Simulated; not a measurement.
# Cu2Rh4S8, r2SCAN: a self-consistent calculation at fixed positions

Program: an electronic-structure code (development build), plane waves with its own PAW datasets. The cell is strained, with displaced atoms. It was generated, and needn't be a real material.

## Input

Lengths are in Å, energies in eV and positions fractional. Keys for the starting density, mixing and convergence are left out.

```yaml
crystal:
  lattice:
    - [-0.007571, 4.889721, 4.896498]
    - [4.899097, -0.007715, 4.896642]
    - [4.896767, 4.887536, -0.005386]
  atoms:
    - { symbol: Cu, position: [0.98831, 0.995944, 0.005442] }
    - { symbol: Cu, position: [0.259308, 0.255619, 0.246384] }
    - { symbol: Rh, position: [0.621412, 0.616431, 0.635433] }
    - { symbol: Rh, position: [0.129774, 0.631393, 0.618607] }
    - { symbol: Rh, position: [0.624995, 0.608582, 0.14309] }
    - { symbol: Rh, position: [0.633658, 0.133178, 0.623911] }
    - { symbol: S, position: [0.390094, 0.403457, 0.365776] }
    - { symbol: S, position: [0.381555, 0.867686, 0.882143] }
    - { symbol: S, position: [0.367135, 0.383261, 0.859504] }
    - { symbol: S, position: [0.87243, 0.40056, 0.871484] }
    - { symbol: S, position: [0.843052, 0.384204, 0.373152] }
    - { symbol: S, position: [0.852238, 0.855587, 0.89454] }
    - { symbol: S, position: [0.384828, 0.835427, 0.397612] }
    - { symbol: S, position: [0.841374, 0.864529, 0.416113] }
kpoints:
  mp_grid: { grid: [3, 3, 3], shift: [0.0, 0.5, 0.0] }
magnetization:
  spin_polarized: false
scf:
  occupations: { method: methfessel_paxton, width: 0.1395 }
  lower_state_search: "off"
hamiltonian:
  pseudopotentials: { kind: paw }
  xc: r2scan
basis:
  ecutwfc: 500
```

## Result

- Free energy: -46177.2530 eV per cell, -3298.3752 eV per atom (its zero depends on the PAW datasets)
- Energy extrapolated to zero smearing: -46177.2506 eV per cell
- Valence electrons: 154
- k-points at the start of the run: 14
- Spin: not polarised

Electrons near each atom are the smooth valence density's integral over a sphere (radii in Å: Cu 1.40, Rh 1.40, S 1.32). The spheres may overlap, only waves up to 11 Å⁻¹ are summed, and the values aren't ionic charges.

| Atom | Electrons |
|---|---|
| Cu 1 | 18.84 |
| Cu 2 | 18.73 |
| Rh 3 | 16.53 |
| Rh 4 | 16.56 |
| Rh 5 | 16.87 |
| Rh 6 | 16.47 |
| S 7 | 5.65 |
| S 8 | 5.40 |
| S 9 | 5.55 |
| S 10 | 5.50 |
| S 11 | 5.64 |
| S 12 | 5.53 |
| S 13 | 5.58 |
| S 14 | 5.52 |

Long-wave Fourier components of the smooth valence density, as its integral over the cell times exp(-iG·r), in electrons:

| h k l | d, Å | Re | Im |
|---|---|---|---|
| 0 1 0 | 5.659 | -8.78 | 5.09 |
| 1 0 0 | 5.659 | -6.94 | 6.91 |
| 0 0 1 | 5.656 | -4.81 | 2.92 |
| 1 1 1 | 5.648 | -6.30 | -3.30 |
| 0 1 1 | 4.902 | 0.57 | 0.15 |
| 1 1 0 | 4.899 | 4.68 | 2.95 |
| 1 0 1 | 4.893 | 1.94 | 1.26 |
| 1 0 -1 | 3.467 | 31.0 | -1.14 |
| 1 -1 0 | 3.466 | 31.0 | -0.31 |
| 0 1 -1 | 3.464 | 31.2 | -2.49 |
| 1 2 1 | 3.463 | 31.3 | 2.14 |
| 2 1 1 | 3.460 | 30.7 | -1.47 |
| 1 1 2 | 3.459 | 30.9 | 1.12 |
| 1 -1 -1 | 2.957 | 30.0 | 29.4 |

This state isn't known to be the ground state.
